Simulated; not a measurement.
# Sb4Cu2Pr2, PBE: a self-consistent calculation at fixed positions

Program: an electronic-structure code (development build), plane waves with its own PAW datasets. The cell is strained, with displaced atoms. It was generated, and needn't be a real material.

## Input

Lengths are in Å, energies in eV and positions fractional. Keys for the starting density, mixing and convergence are left out.

```yaml
crystal:
  lattice:
    - [4.503287, -0.052237, 0.069648]
    - [-0.052237, 4.237086, -0.08871]
    - [0.164415, -0.209412, 10.163317]
  atoms:
    - { symbol: Sb, position: [0.289486, 0.269538, 0.643101] }
    - { symbol: Sb, position: [0.76654, 0.794108, 0.333286] }
    - { symbol: Cu, position: [0.795042, 0.273046, 0.005838] }
    - { symbol: Cu, position: [0.247907, 0.744373, 0.983475] }
    - { symbol: Pr, position: [0.250763, 0.229016, 0.233847] }
    - { symbol: Pr, position: [0.741747, 0.766721, 0.757533] }
    - { symbol: Sb, position: [0.685928, 0.272538, 0.486553] }
    - { symbol: Sb, position: [0.211124, 0.766166, 0.515973] }
kpoints:
  mp_grid: { grid: [4, 4, 2], shift: [0.5, 0.5, 0.0] }
magnetization:
  spin_polarized: false
scf:
  occupations: { method: fermi_dirac }
  lower_state_search: "off"
hamiltonian:
  pseudopotentials: { kind: paw }
  xc: pbe
basis:
  ecutwfc: 420
```

## Result

- Free energy: -53049.2483 eV per cell, -6631.1560 eV per atom (its zero depends on the PAW datasets)
- Energy extrapolated to zero smearing: -53048.7673 eV per cell
- Valence electrons: 124
- k-points at the start of the run: 16
- Spin: not polarised

Electrons near each atom are the smooth valence density's integral over a sphere (radii in Å: Sb 1.40, Cu 1.40, Pr 1.40). The spheres may overlap, only waves up to 11 Å⁻¹ are summed, and the values aren't ionic charges.

| Atom | Electrons |
|---|---|
| Sb 1 | 13.74 |
| Sb 2 | 13.45 |
| Cu 3 | 18.13 |
| Cu 4 | 18.13 |
| Pr 5 | 10.45 |
| Pr 6 | 10.45 |
| Sb 7 | 13.68 |
| Sb 8 | 13.61 |

Long-wave Fourier components of the smooth valence density, as its integral over the cell times exp(-iG·r), in electrons:

| h k l | d, Å | Re | Im |
|---|---|---|---|
| 0 0 1 | 10.153 | -5.40 | 0.32 |
| 0 0 2 | 5.077 | 30.5 | -0.42 |
| 1 0 0 | 4.501 | 1.03 | -0.94 |
| 0 1 0 | 4.234 | 0.27 | -0.06 |
| 1 0 1 | 4.162 | 13.7 | -2.33 |
| 1 0 -1 | 4.068 | 1.20 | 3.68 |
| 0 1 -1 | 3.966 | -0.91 | 4.67 |
| 0 1 1 | 3.852 | -4.82 | -2.46 |
| 1 0 2 | 3.421 | -15.2 | -1.82 |
| 0 0 3 | 3.384 | 27.0 | 7.52 |
| 0 1 -2 | 3.319 | 14.0 | -5.68 |
| 1 0 -2 | 3.317 | 21.6 | -5.22 |
| 0 1 2 | 3.188 | -24.6 | 0.22 |
| 1 -1 0 | 3.120 | -16.1 | -4.97 |

This state isn't known to be the ground state.
